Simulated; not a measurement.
# Re2Na4Te6, RPBE with spin-orbit coupling: a self-consistent calculation at fixed positions

Program: an electronic-structure code (development build), plane waves with its own PAW datasets. The cell is a known structure type with other elements put in, then strained and with its atoms displaced. It was generated, and needn't be a real material.

## Input

Lengths are in Å, energies in eV and positions fractional. Keys for the starting density, mixing and convergence are left out.

```yaml
crystal:
  lattice:
    - [6.922223, -0.091161, -0.077674]
    - [-3.540059, 5.939673, 0.131952]
    - [-3.564449, 2.116889, 7.340639]
  atoms:
    - { symbol: Re, position: [0.00622, 0.016036, 0.002459] }
    - { symbol: Re, position: [0.499618, 0.513464, 0.506776] }
    - { symbol: Na, position: [0.312121, 0.678775, 0.945126] }
    - { symbol: Na, position: [0.800136, 0.191288, 0.423364] }
    - { symbol: Na, position: [0.129581, 0.820518, 0.469421] }
    - { symbol: Na, position: [0.663779, 0.305454, 0.007788] }
    - { symbol: Te, position: [0.899781, 0.698401, 0.773152] }
    - { symbol: Te, position: [0.276141, 0.411879, 0.748157] }
    - { symbol: Te, position: [0.607507, 0.113527, 0.746491] }
    - { symbol: Te, position: [0.791039, 0.633388, 0.253963] }
    - { symbol: Te, position: [0.118059, 0.246897, 0.25538] }
    - { symbol: Te, position: [0.410127, 0.90786, 0.270201] }
kpoints:
  mp_grid: { grid: [3, 3, 3], shift: [0.0, 0.0, 0.0] }
magnetization:
  noncollinear: true
  spin_orbit: true
scf:
  occupations: { method: fermi_dirac }
hamiltonian:
  pseudopotentials: { kind: paw_fr }
  xc: rpbe
basis:
  ecutwfc: 420
```

## Result

- Free energy: -69718.8940 eV per cell, -5809.9078 eV per atom (its zero depends on the PAW datasets)
- Energy extrapolated to zero smearing: -69718.7466 eV per cell
- Valence electrons: 162
- k-points at the start of the run: 14
- Spin: spinor wavefunctions, with every site's spin moment under 0.01 μB

Electrons near each atom are the smooth valence density's integral over a sphere (radii in Å: Re 1.40, Na 1.40, Te 1.40). The spheres may overlap, only waves up to 11 Å⁻¹ are summed, and the values aren't ionic charges.

| Atom | Electrons |
|---|---|
| Re 1 | 13.25 |
| Re 2 | 13.31 |
| Na 3 | 8.47 |
| Na 4 | 8.51 |
| Na 5 | 8.69 |
| Na 6 | 8.51 |
| Te 7 | 14.16 |
| Te 8 | 14.17 |
| Te 9 | 14.15 |
| Te 10 | 14.24 |
| Te 11 | 14.18 |
| Te 12 | 14.23 |

Long-wave Fourier components of the smooth valence density, as its integral over the cell times exp(-iG·r), in electrons:

| h k l | d, Å | Re | Im |
|---|---|---|---|
| 0 0 1 | 7.267 | -0.45 | -2.72 |
| 1 -1 -1 | 5.868 | -0.03 | 1.59 |
| 1 0 0 | 5.690 | 0.98 | 0.54 |
| 0 1 0 | 5.644 | -2.94 | 0.09 |
| 0 1 1 | 5.249 | 12.4 | -13.5 |
| 1 -1 0 | 5.206 | 7.38 | -5.28 |
| 1 0 -1 | 5.195 | 13.3 | 7.99 |
| 1 -1 -2 | 4.115 | 6.36 | 10.3 |
| 1 0 1 | 3.997 | 9.50 | -6.51 |
| 0 1 -1 | 3.942 | 6.52 | 8.28 |
| 0 0 2 | 3.634 | -21.9 | 17.7 |
| 0 1 2 | 3.556 | -4.13 | 3.08 |
| 1 0 -2 | 3.511 | -0.76 | -4.15 |
| 1 -1 1 | 3.479 | 0.17 | -1.04 |

A later search on this cell and these settings reached a state 5.6 meV per atom lower, so the state above isn't the ground state.
